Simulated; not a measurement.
# KGa, a composed functional: a self-consistent calculation at fixed positions

Program: an electronic-structure code (development build), plane waves with its own PAW datasets. The cell is a known structure type with other elements put in, then strained and with its atoms displaced. It was generated, and needn't be a real material.

## Input

Lengths are in Å, energies in eV and positions fractional. Keys for the starting density, mixing and convergence are left out.

```yaml
crystal:
  lattice:
    - [0.00831, 3.008049, 3.001817]
    - [3.005509, 0.009865, 3.000262]
    - [3.009362, 3.010347, 0.006012]
  atoms:
    - { symbol: K, position: [0.962544, 0.012385, 0.961921] }
    - { symbol: Ga, position: [0.418635, 0.50278, 0.574796] }
kpoints:
  mp_grid: { grid: [5, 5, 5], shift: [0.0, 0.5, 0.0] }
magnetization:
  spin_polarized: false
scf:
  occupations: { method: fermi_dirac }
  lower_state_search: "off"
hamiltonian:
  pseudopotentials: { kind: paw }
  xc:
    exchange: { pbe: { weight: 1.0, kappa: 0.511, mu: 0.2516 } }
    correlation: { pbe: { weight: 1.0, beta: 0.0658 } }
basis:
  ecutwfc: 420
```

## Result

- Free energy: -5329.0976 eV per cell, -2664.5488 eV per atom (its zero depends on the PAW datasets)
- Energy extrapolated to zero smearing: -5329.0747 eV per cell
- Valence electrons: 22
- k-points at the start of the run: 63
- Spin: not polarised

Electrons near each atom are the smooth valence density's integral over a sphere (radii in Å: K 1.40, Ga 1.40). The spheres may overlap, only waves up to 11 Å⁻¹ are summed, and the values aren't ionic charges.

| Atom | Electrons |
|---|---|
| K 1 | 8.00 |
| Ga 2 | 11.83 |

Long-wave Fourier components of the smooth valence density, as its integral over the cell times exp(-iG·r), in electrons:

| h k l | d, Å | Re | Im |
|---|---|---|---|
| 1 1 1 | 3.475 | -4.52 | 1.95 |
| 0 0 1 | 3.466 | -3.17 | 5.74 |
| 1 0 0 | 3.463 | -3.00 | -3.44 |
| 0 1 0 | 3.460 | -4.09 | -0.27 |
| 1 0 1 | 3.004 | 13.5 | 2.64 |
| 0 1 1 | 3.003 | 12.9 | -3.46 |
| 1 1 0 | 2.998 | 12.9 | 5.08 |
| 1 1 2 | 2.128 | 9.22 | -1.18 |
| 2 1 1 | 2.125 | 8.92 | 5.66 |
| 1 2 1 | 2.123 | 10.4 | 1.08 |
| 1 0 -1 | 2.120 | 7.32 | 6.02 |
| 1 -1 0 | 2.120 | 9.39 | 4.67 |
| 0 1 -1 | 2.119 | 9.64 | 2.15 |
| 2 1 2 | 1.815 | -4.85 | 1.44 |

This state isn't known to be the ground state.
